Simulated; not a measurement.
# Pr3InO, PBE: a self-consistent calculation at fixed positions

Program: an electronic-structure code (development build), plane waves with its own PAW datasets. The cell is a slab in vacuum. It was generated, and needn't be a real material.

## Input

Lengths are in Å, energies in eV and positions fractional. Keys for the starting density, mixing and convergence are left out.

```yaml
crystal:
  lattice:
    - [5.133263, 0.0, 0.0]
    - [-0.042709, -5.13011, 0.0]
    - [0.0, 0.0, 17.153013]
  atoms:
    - { symbol: Pr, position: [0.970949, 0.516357, 0.210691] }
    - { symbol: Pr, position: [0.526408, 0.492366, 0.068978] }
    - { symbol: Pr, position: [0.475231, 0.992364, 0.218795] }
    - { symbol: In, position: [0.976672, 0.986837, 0.073395] }
    - { symbol: O, position: [0.464751, 0.538162, 0.205892] }
kpoints:
  mp_grid: { grid: [4, 4, 1], shift: [0.5, 0.5, 0.0] }
magnetization:
  spin_polarized: false
scf:
  occupations: { method: fermi_dirac }
  lower_state_search: "off"
hamiltonian:
  pseudopotentials: { kind: paw }
  xc: pbe
basis:
  ecutwfc: 420
```

## Result

- Free energy: -26968.4376 eV per cell, -5393.6875 eV per atom (its zero depends on the PAW datasets)
- Energy extrapolated to zero smearing: -26967.6660 eV per cell
- Valence electrons: 58
- k-points at the start of the run: 8
- Spin: not polarised

Electrons near each atom are the smooth valence density's integral over a sphere (radii in Å: Pr 1.40, In 1.40, O 0.95). The spheres may overlap, only waves up to 11 Å⁻¹ are summed, and the values aren't ionic charges.

| Atom | Electrons |
|---|---|
| Pr 1 | 10.45 |
| Pr 2 | 10.41 |
| Pr 3 | 10.45 |
| In 4 | 11.41 |
| O 5 | 5.61 |

Long-wave Fourier components of the smooth valence density, as its integral over the cell times exp(-iG·r), in electrons:

| h k l | d, Å | Re | Im |
|---|---|---|---|
| 0 0 1 | 17.153 | 30.1 | -41.3 |
| 0 0 2 | 8.576 | -11.0 | -31.5 |
| 0 0 3 | 5.718 | -12.0 | -1.21 |
| 1 0 0 | 5.133 | -3.79 | 2.19 |
| 0 1 0 | 5.130 | -3.78 | 3.17 |
| 1 0 1 | 4.918 | 0.64 | 6.88 |
| 1 0 -1 | 4.918 | -0.22 | -1.77 |
| 0 1 1 | 4.915 | 2.10 | 5.13 |
| 0 1 -1 | 4.915 | -3.48 | -3.02 |
| 1 0 2 | 4.404 | 7.27 | 3.20 |
| 1 0 -2 | 4.404 | 3.50 | 1.99 |
| 0 1 2 | 4.403 | 6.11 | 0.12 |
| 0 1 -2 | 4.403 | 2.96 | -4.08 |
| 0 0 4 | 4.288 | 8.54 | 0.04 |

This state isn't known to be the ground state.
